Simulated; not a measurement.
# Zn3Dy3Ge4, a composed functional: a self-consistent calculation at fixed positions

Program: an electronic-structure code (development build), plane waves with its own PAW datasets. The cell is a crystal's, with a point defect. It was generated, and needn't be a real material.

## Input

Lengths are in Å, energies in eV and positions fractional. Keys for the starting density, mixing and convergence are left out.

```yaml
crystal:
  lattice:
    - [-0.031654, 0.066921, 4.183453]
    - [-0.010503, -6.428794, -0.106077]
    - [7.137026, 3.191938, -2.091244]
  atoms:
    - { symbol: Zn, position: [0.661268, 0.826478, 0.341903] }
    - { symbol: Zn, position: [0.311576, 0.509505, 0.674338] }
    - { symbol: Zn, position: [0.679484, 0.482125, 0.332374] }
    - { symbol: Dy, position: [0.138578, 0.127502, 0.268557] }
    - { symbol: Dy, position: [0.844372, 0.900731, 0.76354] }
    - { symbol: Ge, position: [0.248648, 0.714406, 0.437451] }
    - { symbol: Ge, position: [0.775395, 0.288113, 0.573851] }
    - { symbol: Dy, position: [0.011702, 0.501137, 0.997171] }
    - { symbol: Ge, position: [0.507748, 0.811302, 0.994766] }
    - { symbol: Ge, position: [0.484072, 0.167402, 0.986624] }
kpoints:
  mp_grid: { grid: [5, 3, 3], shift: [0.0, 0.5, 0.0] }
magnetization:
  spin_polarized: false
scf:
  occupations: { method: fermi_dirac }
  lower_state_search: "off"
hamiltonian:
  pseudopotentials: { kind: paw }
  xc:
    exchange: { pbe: { weight: 1.0, kappa: 0.454, mu: 0.1776 } }
    correlation: pbe
basis:
  ecutwfc: 420
```

## Result

- Free energy: -58585.2027 eV per cell, -5858.5203 eV per atom (its zero depends on the PAW datasets)
- Energy extrapolated to zero smearing: -58584.0501 eV per cell
- Valence electrons: 152
- k-points at the start of the run: 23
- Spin: not polarised

Electrons near each atom are the smooth valence density's integral over a sphere (radii in Å: Zn 1.40, Dy 1.40, Ge 1.40). The spheres may overlap, only waves up to 11 Å⁻¹ are summed, and the values aren't ionic charges.

| Atom | Electrons |
|---|---|
| Zn 1 | 11.71 |
| Zn 2 | 11.50 |
| Zn 3 | 11.69 |
| Dy 4 | 17.98 |
| Dy 5 | 18.00 |
| Ge 6 | 13.22 |
| Ge 7 | 13.05 |
| Dy 8 | 17.96 |
| Ge 9 | 13.31 |
| Ge 10 | 13.24 |

Long-wave Fourier components of the smooth valence density, as its integral over the cell times exp(-iG·r), in electrons:

| h k l | d, Å | Re | Im |
|---|---|---|---|
| 0 0 1 | 7.115 | 3.20 | -6.34 |
| 0 1 -1 | 5.865 | 11.5 | 0.17 |
| 0 1 0 | 5.849 | -2.46 | 7.48 |
| 1 0 -1 | 4.028 | 7.85 | -6.57 |
| 1 0 0 | 3.996 | -0.23 | 7.05 |
| 0 1 -2 | 3.823 | -1.12 | -8.34 |
| 0 1 1 | 3.810 | 1.79 | -3.93 |
| 1 -1 0 | 3.558 | -4.94 | 14.5 |
| 0 0 2 | 3.558 | 7.67 | 16.5 |
| 1 1 -1 | 3.454 | -1.64 | -2.51 |
| 0 2 -1 | 3.213 | 32.5 | -11.9 |
| 1 -1 -1 | 3.196 | 3.97 | 2.49 |
| 1 -1 1 | 3.169 | -20.0 | -9.13 |
| 1 0 -2 | 3.160 | -10.9 | -1.26 |

This state isn't known to be the ground state.
